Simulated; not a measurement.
# IrP, PBE +U with spin-orbit coupling: a self-consistent calculation at fixed positions

Program: an electronic-structure code (development build), plane waves with its own PAW datasets. The cell is a known structure type with other elements put in, at an estimated volume. It was generated, and needn't be a real material.

## Input

Lengths are in Å, energies in eV and positions fractional. Keys for the starting density, mixing and convergence are left out.

```yaml
crystal:
  lattice:
    - [0.0, 2.77943677, 2.77943677]
    - [2.77943677, 0.0, 2.77943677]
    - [2.77943677, 2.77943677, 0.0]
  atoms:
    - { symbol: Ir, position: [0.0, 0.0, 0.0] }
    - { symbol: P, position: [0.25, 0.25, 0.25] }
kpoints:
  mp_grid: { grid: [6, 6, 6], shift: [0.0, 0.0, 0.0] }
magnetization:
  noncollinear: true
  spin_orbit: true
scf:
  occupations: { method: fermi_dirac }
hamiltonian:
  pseudopotentials: { kind: paw_fr }
  xc: pbe
  hubbard:
    projectors: all-electron-ortho-atomic
    sites: [{ species: Ir, l: d, u: 3.13, j: 0.8 }]
basis:
  ecutwfc: 420
```

## Result

- Free energy: -12721.4060 eV per cell, -6360.7030 eV per atom (its zero depends on the PAW datasets)
- Energy extrapolated to zero smearing: -12721.3876 eV per cell
- Valence electrons: 22
- k-points at the start of the run: 16
- Spin: spinor wavefunctions, with every site's spin moment under 0.01 μB

Electrons near each atom are the smooth valence density's integral over a sphere (radii in Å: Ir 1.40, P 1.39). The spheres may overlap, only waves up to 11 Å⁻¹ are summed, and the values aren't ionic charges.

| Atom | Electrons |
|---|---|
| Ir 1 | 15.95 |
| P 2 | 4.74 |

Eigenvalues of the Hubbard occupation matrices (spin and orbital together):

- Ir 1 5d: 0.67 0.67 0.75 0.75 0.75 0.75 0.92 0.92 0.92 0.92

Long-wave Fourier components of the smooth valence density, as its integral over the cell times exp(-iG·r), in electrons:

| h k l | d, Å | Re | Im |
|---|---|---|---|
| 0 0 1 | 3.209 | 10.5 | -1.94 |
| 0 1 0 | 3.209 | 10.5 | -1.94 |
| 1 0 0 | 3.209 | 10.5 | -1.94 |
| 1 1 1 | 3.209 | 10.5 | 1.94 |
| 0 1 1 | 2.779 | 7.77 | 0.00 |
| 1 0 1 | 2.779 | 7.77 | 0.00 |
| 1 1 0 | 2.779 | 7.77 | 0.00 |
| 1 2 1 | 1.965 | 5.77 | 0.00 |
| 2 1 1 | 1.965 | 5.77 | 0.00 |
| 0 1 -1 | 1.965 | 5.77 | 0.00 |
| 1 0 -1 | 1.965 | 5.77 | 0.00 |
| 1 1 2 | 1.965 | 5.77 | 0.00 |
| 1 -1 0 | 1.965 | 5.77 | 0.00 |
| 0 1 2 | 1.676 | 3.89 | -0.13 |

This state isn't known to be the ground state.
